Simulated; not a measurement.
# V4Hf2, PBE: a self-consistent calculation at fixed positions

Program: an electronic-structure code (development build), plane waves with its own PAW datasets. The cell matches entry 1537905 of the Crystallography Open Database, at 0.962 times its volume per atom.

## Input

Lengths are in Å, energies in eV and positions fractional. Keys for the starting density, mixing and convergence are left out.

```yaml
crystal:
  lattice:
    - [0.0, 3.658181, 3.658181]
    - [3.658181, 0.0, 3.658181]
    - [3.658181, 3.658181, 0.0]
  atoms:
    - { symbol: V, position: [0.625, 0.625, 0.625] }
    - { symbol: V, position: [0.125, 0.625, 0.625] }
    - { symbol: V, position: [0.625, 0.625, 0.125] }
    - { symbol: V, position: [0.625, 0.125, 0.625] }
    - { symbol: Hf, position: [0.0, 0.0, 0.0] }
    - { symbol: Hf, position: [0.25, 0.25, 0.25] }
kpoints:
  mp_grid: { grid: [4, 4, 4], shift: [0.0, 0.0, 0.0] }
magnetization:
  spin_polarized: false
scf:
  occupations: { method: fermi_dirac }
  lower_state_search: "off"
hamiltonian:
  pseudopotentials: { kind: paw }
  xc: pbe
basis:
  ecutwfc: 420
```

## Result

- Free energy: -43092.3842 eV per cell, -7182.0640 eV per atom (its zero depends on the PAW datasets)
- Energy extrapolated to zero smearing: -43092.1681 eV per cell
- Valence electrons: 104
- k-points at the start of the run: 8
- Spin: not polarised

Electrons near each atom are the smooth valence density's integral over a sphere (radii in Å: V 1.40, Hf 1.40). The spheres may overlap, only waves up to 11 Å⁻¹ are summed, and the values aren't ionic charges.

| Atom | Electrons |
|---|---|
| V 1 | 12.47 |
| V 2 | 12.47 |
| V 3 | 12.47 |
| V 4 | 12.47 |
| Hf 5 | 24.05 |
| Hf 6 | 24.05 |

Long-wave Fourier components of the smooth valence density, as its integral over the cell times exp(-iG·r), in electrons:

| h k l | d, Å | Re | Im |
|---|---|---|---|
| 0 0 1 | 4.224 | 6.38 | -6.38 |
| 0 1 0 | 4.224 | 6.38 | -6.38 |
| 1 0 0 | 4.224 | 6.38 | -6.38 |
| 1 1 1 | 4.224 | 6.38 | 6.38 |
| 0 1 -1 | 2.587 | 31.2 | 0.00 |
| 1 0 -1 | 2.587 | 31.2 | 0.00 |
| 1 1 2 | 2.587 | 31.2 | 0.00 |
| 1 2 1 | 2.587 | 31.2 | 0.00 |
| 1 -1 0 | 2.587 | 31.2 | 0.00 |
| 2 1 1 | 2.587 | 31.2 | 0.00 |
| 0 1 2 | 2.206 | 22.4 | 22.4 |
| 0 2 1 | 2.206 | 22.4 | 22.4 |
| 1 0 2 | 2.206 | 22.4 | 22.4 |
| 1 1 -1 | 2.206 | 22.4 | -22.4 |

This state isn't known to be the ground state.
